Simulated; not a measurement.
# Ta2La2Cs2S6, PBE: a self-consistent calculation at fixed positions

Program: an electronic-structure code (development build), plane waves with its own PAW datasets. The cell is a slab in vacuum. It was generated, and needn't be a real material.

## Input

Lengths are in Å, energies in eV and positions fractional. Keys for the starting density, mixing and convergence are left out.

```yaml
crystal:
  lattice:
    - [7.671439, 0.0, 0.0]
    - [1.107526, -4.320809, 0.0]
    - [0.0, 0.0, 21.567333]
  atoms:
    - { symbol: Ta, position: [0.094107, 0.390857, 0.298752] }
    - { symbol: Ta, position: [0.904227, 0.554924, 0.04047] }
    - { symbol: La, position: [0.008058, 0.995551, 0.429744] }
    - { symbol: La, position: [0.024312, 0.944674, 0.177291] }
    - { symbol: Cs, position: [0.535117, 0.689691, 0.302091] }
    - { symbol: Cs, position: [0.49841, 0.269139, 0.044546] }
    - { symbol: S, position: [0.2637, 0.328666, 0.40461] }
    - { symbol: S, position: [0.749384, 0.594181, 0.155009] }
    - { symbol: S, position: [0.732926, 0.570928, 0.452327] }
    - { symbol: S, position: [0.262099, 0.379005, 0.20346] }
    - { symbol: S, position: [0.881683, 0.019975, 0.305268] }
    - { symbol: S, position: [0.119423, 0.937578, 0.049012] }
kpoints:
  mp_grid: { grid: [3, 4, 1], shift: [0.0, 0.0, 0.0] }
magnetization:
  spin_polarized: false
scf:
  occupations: { method: fermi_dirac }
  lower_state_search: "off"
hamiltonian:
  pseudopotentials: { kind: paw }
  xc: pbe
basis:
  ecutwfc: 420
```

## Result

- Free energy: -49126.9232 eV per cell, -4093.9103 eV per atom (its zero depends on the PAW datasets)
- Energy extrapolated to zero smearing: -49126.7037 eV per cell
- Valence electrons: 102
- k-points at the start of the run: 7
- Spin: not polarised

Electrons near each atom are the smooth valence density's integral over a sphere (radii in Å: Ta 1.40, La 1.40, Cs 1.40, S 1.32). The spheres may overlap, only waves up to 11 Å⁻¹ are summed, and the values aren't ionic charges.

| Atom | Electrons |
|---|---|
| Ta 1 | 10.96 |
| Ta 2 | 10.77 |
| La 3 | 8.15 |
| La 4 | 8.22 |
| Cs 5 | 6.70 |
| Cs 6 | 6.68 |
| S 7 | 5.26 |
| S 8 | 5.20 |
| S 9 | 5.12 |
| S 10 | 5.39 |
| S 11 | 5.32 |
| S 12 | 5.23 |

Long-wave Fourier components of the smooth valence density, as its integral over the cell times exp(-iG·r), in electrons:

| h k l | d, Å | Re | Im |
|---|---|---|---|
| 0 0 1 | 21.567 | 7.19 | -63.3 |
| 0 0 2 | 10.784 | 1.59 | 1.91 |
| 1 0 0 | 7.431 | 28.5 | 0.12 |
| 0 0 3 | 7.189 | 13.3 | -17.9 |
| 1 0 1 | 7.026 | -3.29 | -15.0 |
| 1 0 -1 | 7.026 | 4.91 | 21.4 |
| 1 0 2 | 6.119 | 4.23 | 9.01 |
| 1 0 -2 | 6.119 | -4.45 | 8.92 |
| 0 0 4 | 5.392 | 8.52 | -8.40 |
| 1 0 3 | 5.167 | 5.67 | -8.03 |
| 1 0 -3 | 5.167 | -5.08 | 3.25 |
| 1 0 4 | 4.364 | 3.20 | 2.93 |
| 1 0 -4 | 4.364 | -0.44 | -0.70 |
| 0 1 0 | 4.321 | -9.93 | -1.90 |

This state isn't known to be the ground state.
